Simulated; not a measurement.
# SmB6, a composed functional: a self-consistent calculation at fixed positions

Program: an electronic-structure code (development build), plane waves with its own PAW datasets. The cell is a known structure type with other elements put in, at an estimated volume. It was generated, and needn't be a real material.

## Input

Lengths are in Å, energies in eV and positions fractional. Keys for the starting density, mixing and convergence are left out.

```yaml
crystal:
  lattice:
    - [4.12513153, 0.0, 0.0]
    - [0.0, 4.12513153, 0.0]
    - [0.0, 0.0, 4.12513153]
  atoms:
    - { symbol: Sm, position: [0.5, 0.5, 0.5] }
    - { symbol: B, position: [0.0, 0.0, 0.2963] }
    - { symbol: B, position: [0.0, 0.0, 0.7037] }
    - { symbol: B, position: [0.2963, 0.0, 0.0] }
    - { symbol: B, position: [0.7037, 0.0, 0.0] }
    - { symbol: B, position: [0.0, 0.2963, 0.0] }
    - { symbol: B, position: [0.0, 0.7037, 0.0] }
kpoints:
  mp_grid: { grid: [4, 4, 4], shift: [0.0, 0.0, 0.0] }
magnetization:
  spin_polarized: false
scf:
  occupations: { method: fermi_dirac }
  lower_state_search: "off"
hamiltonian:
  pseudopotentials: { kind: paw }
  xc:
    exchange: { pbe: { weight: 1.0, kappa: 0.559, mu: 0.1157 } }
    correlation: pbesol
basis:
  ecutwfc: 420
```

## Result

- Free energy: -9044.0289 eV per cell, -1292.0041 eV per atom (its zero depends on the PAW datasets)
- Energy extrapolated to zero smearing: -9043.6374 eV per cell
- Valence electrons: 34
- k-points at the start of the run: 10
- Spin: not polarised

Electrons near each atom are the smooth valence density's integral over a sphere (radii in Å: Sm 1.40, B 1.15). The spheres may overlap, only waves up to 11 Å⁻¹ are summed, and the values aren't ionic charges.

| Atom | Electrons |
|---|---|
| Sm 1 | 13.64 |
| B 2 | 3.64 |
| B 3 | 3.64 |
| B 4 | 3.64 |
| B 5 | 3.64 |
| B 6 | 3.64 |
| B 7 | 3.64 |

Long-wave Fourier components of the smooth valence density, as its integral over the cell times exp(-iG·r), in electrons:

| h k l | d, Å | Re | Im |
|---|---|---|---|
| 0 0 1 | 4.125 | -4.16 | 0.00 |
| 0 1 0 | 4.125 | -4.16 | 0.00 |
| 1 0 0 | 4.125 | -4.16 | 0.00 |
| 0 1 1 | 2.917 | 9.56 | 0.00 |
| 0 1 -1 | 2.917 | 9.56 | 0.00 |
| 1 0 1 | 2.917 | 9.56 | 0.00 |
| 1 0 -1 | 2.917 | 9.56 | 0.00 |
| 1 1 0 | 2.917 | 9.56 | 0.00 |
| 1 -1 0 | 2.917 | 9.56 | 0.00 |
| 1 1 1 | 2.382 | -8.30 | 0.00 |
| 1 1 -1 | 2.382 | -8.30 | 0.00 |
| 1 -1 1 | 2.382 | -8.30 | 0.00 |
| 1 -1 -1 | 2.382 | -8.30 | 0.00 |
| 0 0 2 | 2.063 | 6.82 | 0.00 |

This state isn't known to be the ground state.
